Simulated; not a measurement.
# Bi2Cu2, PBE with spin-orbit coupling: a self-consistent calculation at fixed positions

Program: an electronic-structure code (development build), plane waves with its own PAW datasets. The cell is a known structure type with other elements put in, at an estimated volume. It was generated, and needn't be a real material.

## Input

Lengths are in Å, energies in eV and positions fractional. Keys for the starting density, mixing and convergence are left out.

```yaml
crystal:
  lattice:
    - [2.273982, 3.938651, 0.0]
    - [-2.273982, 3.938651, 0.0]
    - [0.0, 0.0, 7.331804]
  atoms:
    - { symbol: Bi, position: [0.3333, 0.3334, 0.382] }
    - { symbol: Bi, position: [0.6666, 0.6667, 0.882] }
    - { symbol: Cu, position: [0.3333, 0.3334, 0.0], spin: 1, spin_axis: [0.0, 0.0, 1.0] }
    - { symbol: Cu, position: [0.6666, 0.6667, 0.5], spin: 1, spin_axis: [0.0, 0.0, 1.0] }
kpoints:
  mp_grid: { grid: [5, 5, 3], shift: [0.0, 0.0, 0.0] }
magnetization:
  noncollinear: true
  spin_orbit: true
scf:
  occupations: { method: fermi_dirac }
hamiltonian:
  pseudopotentials: { kind: paw_fr }
  xc: pbe
basis:
  ecutwfc: 420
```

## Result

- Free energy: -38125.9311 eV per cell, -9531.4828 eV per atom (its zero depends on the PAW datasets)
- Energy extrapolated to zero smearing: -38125.8801 eV per cell
- Valence electrons: 68
- k-points at the start of the run: 22
- Spin: spinor wavefunctions, with every site's spin moment under 0.01 μB

Electrons near each atom are the smooth valence density's integral over a sphere (radii in Å: Bi 1.40, Cu 1.40). The spheres may overlap, only waves up to 11 Å⁻¹ are summed, and the values aren't ionic charges.

| Atom | Electrons |
|---|---|
| Bi 1 | 12.82 |
| Bi 2 | 12.82 |
| Cu 3 | 18.23 |
| Cu 4 | 18.23 |

Long-wave Fourier components of the smooth valence density, as the integral over the cell of the density times exp(-iG·r), in electrons:

| h k l | d, Å | Re | Im |
|---|---|---|---|
| 0 1 0 | 3.939 | -26.1 | 0.01 |
| 1 0 0 | 3.939 | -26.1 | -0.01 |
| 1 1 0 | 3.939 | -26.1 | 0.00 |
| 0 0 2 | 3.666 | 33.1 | 18.9 |
| 0 1 1 | 3.470 | -10.6 | -15.1 |
| 0 1 -1 | 3.470 | 10.6 | -15.1 |
| 1 0 1 | 3.470 | -10.6 | -15.1 |
| 1 0 -1 | 3.470 | 10.6 | -15.1 |
| 1 1 1 | 3.470 | 10.6 | 15.1 |
| 1 1 -1 | 3.470 | -10.6 | 15.1 |
| 0 1 2 | 2.683 | -14.4 | -6.92 |
| 0 1 -2 | 2.683 | -14.4 | 6.93 |
| 1 0 2 | 2.683 | -14.4 | -6.93 |
| 1 0 -2 | 2.683 | -14.4 | 6.92 |

This state isn't known to be the ground state.
